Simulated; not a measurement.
# Li2SnGe, PBE: a self-consistent calculation at fixed positions

Program: an electronic-structure code (development build), plane waves with its own PAW datasets. The cell is a known structure type with other elements put in, then strained and with its atoms displaced. It was generated, and needn't be a real material.

## Input

Lengths are in Å, energies in eV and positions fractional. Keys for the starting density, mixing and convergence are left out.

```yaml
crystal:
  lattice:
    - [0.041853, 3.335347, 3.421826]
    - [3.427382, 0.047885, 3.415794]
    - [3.411694, 3.313627, 0.063573]
  atoms:
    - { symbol: Li, position: [0.304353, 0.193419, 0.278922] }
    - { symbol: Li, position: [0.707098, 0.775581, 0.720385] }
    - { symbol: Sn, position: [0.04081, 0.954601, 0.965521] }
    - { symbol: Ge, position: [0.520966, 0.502965, 0.501863] }
kpoints:
  mp_grid: { grid: [5, 5, 5], shift: [0.5, 0.5, 0.0] }
magnetization:
  spin_polarized: false
scf:
  occupations: { method: fermi_dirac }
  lower_state_search: "off"
hamiltonian:
  pseudopotentials: { kind: paw }
  xc: pbe
basis:
  ecutwfc: 420
```

## Result

- Free energy: -10729.4110 eV per cell, -2682.3528 eV per atom (its zero depends on the PAW datasets)
- Energy extrapolated to zero smearing: -10729.3989 eV per cell
- Valence electrons: 34
- k-points at the start of the run: 63
- Spin: not polarised

Electrons near each atom are the smooth valence density's integral over a sphere (radii in Å: Li 1.40, Sn 1.40, Ge 1.40). The spheres may overlap, only waves up to 11 Å⁻¹ are summed, and the values aren't ionic charges.

| Atom | Electrons |
|---|---|
| Li 1 | 2.77 |
| Li 2 | 2.78 |
| Sn 3 | 12.22 |
| Ge 4 | 12.69 |

Long-wave Fourier components of the smooth valence density, as its integral over the cell times exp(-iG·r), in electrons:

| h k l | d, Å | Re | Im |
|---|---|---|---|
| 1 1 1 | 3.940 | -0.26 | 4.26 |
| 1 0 0 | 3.876 | -2.66 | -1.02 |
| 0 1 0 | 3.865 | -0.42 | 3.07 |
| 0 0 1 | 3.842 | -2.16 | 2.24 |
| 0 1 1 | 3.398 | 14.3 | 3.63 |
| 1 1 0 | 3.386 | 15.2 | -1.55 |
| 1 0 1 | 3.300 | 15.4 | -1.69 |
| 1 2 1 | 2.419 | 17.1 | 2.36 |
| 2 1 1 | 2.388 | 17.2 | -2.41 |
| 1 0 -1 | 2.379 | 17.1 | -4.02 |
| 1 1 2 | 2.376 | 16.8 | 1.63 |
| 1 -1 0 | 2.358 | 16.3 | -4.56 |
| 0 1 -1 | 2.339 | 17.3 | 0.64 |
| 1 2 2 | 2.061 | -3.75 | 4.99 |

This state isn't known to be the ground state.
